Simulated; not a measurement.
# Pb3IH2In2Sr, a composed functional: a self-consistent calculation at fixed positions

Program: an electronic-structure code (development build), plane waves with its own PAW datasets. The cell is a stack of two films. It was generated, and needn't be a real material.

## Input

Lengths are in Å, energies in eV and positions fractional. Keys for the starting density, mixing and convergence are left out.

```yaml
crystal:
  lattice:
    - [5.090563, -0.002075, 0.006691]
    - [-0.002031, 5.039376, 0.006411]
    - [0.013211, 0.01293, 10.135802]
  atoms:
    - { symbol: Pb, position: [0.470185, 0.752922, 0.383761] }
    - { symbol: Pb, position: [0.917885, 0.242333, 0.365353] }
    - { symbol: Pb, position: [0.951764, 0.756909, 0.121319] }
    - { symbol: I, position: [0.450122, 0.266878, 0.111212] }
    - { symbol: H, position: [0.294605, 0.762243, 0.74442] }
    - { symbol: H, position: [0.109704, 0.291965, 0.599525] }
    - { symbol: In, position: [0.666423, 0.779417, 0.756914] }
    - { symbol: In, position: [0.749504, 0.260193, 0.610527] }
    - { symbol: Sr, position: [0.237823, 0.264934, 0.912648] }
kpoints:
  mp_grid: { grid: [4, 4, 2], shift: [0.0, 0.5, 0.5] }
magnetization:
  spin_polarized: false
scf:
  occupations: { method: fermi_dirac }
  lower_state_search: "off"
hamiltonian:
  pseudopotentials: { kind: paw }
  xc:
    exchange: { pbe: { weight: 1.0, kappa: 1.261, mu: 0.1179 } }
    correlation: { pbe: { weight: 1.0, beta: 0.0882 } }
basis:
  ecutwfc: 420
```

## Result

- Free energy: -57081.9836 eV per cell, -6342.4426 eV per atom (its zero depends on the PAW datasets)
- Energy extrapolated to zero smearing: -57081.9052 eV per cell
- Valence electrons: 97
- k-points at the start of the run: 16
- Spin: not polarised

Electrons near each atom are the smooth valence density's integral over a sphere (radii in Å: Pb 1.40, I 1.40, H 0.66, In 1.40, Sr 1.40). The spheres may overlap, only waves up to 11 Å⁻¹ are summed, and the values aren't ionic charges.

| Atom | Electrons |
|---|---|
| Pb 1 | 11.85 |
| Pb 2 | 12.00 |
| Pb 3 | 11.90 |
| I 4 | 15.36 |
| H 5 | 0.58 |
| H 6 | 0.58 |
| In 7 | 11.42 |
| In 8 | 11.56 |
| Sr 9 | 8.43 |

Long-wave Fourier components of the smooth valence density, as its integral over the cell times exp(-iG·r), in electrons:

| h k l | d, Å | Re | Im |
|---|---|---|---|
| 0 0 1 | 10.136 | 1.41 | -11.5 |
| 1 0 0 | 5.090 | -8.27 | 13.3 |
| 0 0 2 | 5.068 | -3.12 | -6.83 |
| 0 1 0 | 5.039 | 0.14 | -10.1 |
| 1 0 1 | 4.554 | -9.58 | -18.7 |
| 1 0 -1 | 4.544 | 7.06 | -12.1 |
| 0 1 1 | 4.517 | -3.56 | 0.62 |
| 0 1 -1 | 4.508 | 1.56 | -1.62 |
| 1 0 2 | 3.596 | 10.0 | -8.05 |
| 1 0 -2 | 3.587 | -7.17 | -10.1 |
| 1 -1 0 | 3.583 | 4.98 | 4.31 |
| 1 1 0 | 3.580 | -3.51 | -0.14 |
| 0 1 2 | 3.578 | -9.91 | -11.4 |
| 0 1 -2 | 3.569 | 5.33 | -15.0 |

This state isn't known to be the ground state.
